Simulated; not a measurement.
# Zn6As4, a composed functional: a self-consistent calculation at fixed positions

Program: an electronic-structure code (development build), plane waves with its own PAW datasets. The cell is a known structure type with other elements put in, then strained and with its atoms displaced. It was generated, and needn't be a real material.

## Input

Lengths are in Å, energies in eV and positions fractional. Keys for the starting density, mixing and convergence are left out.

```yaml
crystal:
  lattice:
    - [5.767197, 0.018197, 0.072072]
    - [0.018197, 5.756198, -0.052327]
    - [0.072072, -0.052327, 5.636751]
  atoms:
    - { symbol: Zn, position: [0.993685, 0.474139, 0.511729] }
    - { symbol: Zn, position: [0.989688, 0.496634, 0.998678] }
    - { symbol: Zn, position: [0.505937, 0.002895, 0.489949] }
    - { symbol: Zn, position: [0.99483, 0.998868, 0.509858] }
    - { symbol: Zn, position: [0.497056, 0.010597, 0.987622] }
    - { symbol: Zn, position: [0.496254, 0.49144, 0.995285] }
    - { symbol: As, position: [0.258143, 0.251654, 0.251516] }
    - { symbol: As, position: [0.242998, 0.754671, 0.75157] }
    - { symbol: As, position: [0.747103, 0.745226, 0.259028] }
    - { symbol: As, position: [0.759592, 0.238373, 0.758474] }
kpoints:
  mp_grid: { grid: [3, 3, 3], shift: [0.0, 0.5, 0.0] }
magnetization:
  spin_polarized: false
scf:
  occupations: { method: gaussian, width: 0.0476 }
  lower_state_search: "off"
hamiltonian:
  pseudopotentials: { kind: paw }
  xc: { exchange: b88, correlation: lda }
basis:
  ecutwfc: 420
```

## Result

- Free energy: -39782.2702 eV per cell, -3978.2270 eV per atom (its zero depends on the PAW datasets)
- Energy extrapolated to zero smearing: -39782.2676 eV per cell
- Valence electrons: 132
- k-points at the start of the run: 14
- Spin: not polarised

Electrons near each atom are the smooth valence density's integral over a sphere (radii in Å: Zn 1.40, As 1.40). The spheres may overlap, only waves up to 11 Å⁻¹ are summed, and the values aren't ionic charges.

| Atom | Electrons |
|---|---|
| Zn 1 | 11.43 |
| Zn 2 | 11.40 |
| Zn 3 | 11.42 |
| Zn 4 | 11.44 |
| Zn 5 | 11.43 |
| Zn 6 | 11.36 |
| As 7 | 14.37 |
| As 8 | 14.30 |
| As 9 | 14.32 |
| As 10 | 14.48 |

Long-wave Fourier components of the smooth valence density, as its integral over the cell times exp(-iG·r), in electrons:

| h k l | d, Å | Re | Im |
|---|---|---|---|
| 1 0 0 | 5.766 | 0.44 | 1.39 |
| 0 1 0 | 5.755 | 0.95 | -3.29 |
| 0 0 1 | 5.635 | -0.01 | 1.97 |
| 1 1 0 | 4.087 | -18.9 | -0.15 |
| 1 0 1 | 4.082 | -19.1 | 2.14 |
| 0 1 -1 | 4.064 | -19.3 | -2.13 |
| 1 -1 0 | 4.060 | -18.9 | 0.15 |
| 0 1 1 | 3.990 | -19.0 | 0.57 |
| 1 0 -1 | 3.980 | -18.9 | -3.88 |
| 1 -1 1 | 3.343 | -2.65 | -46.1 |
| 1 1 1 | 3.316 | 1.16 | 44.4 |
| 1 1 -1 | 3.301 | 1.26 | -41.7 |
| 1 -1 -1 | 3.247 | -0.18 | 39.7 |
| 2 0 0 | 2.883 | 10.2 | 3.33 |

This state isn't known to be the ground state.
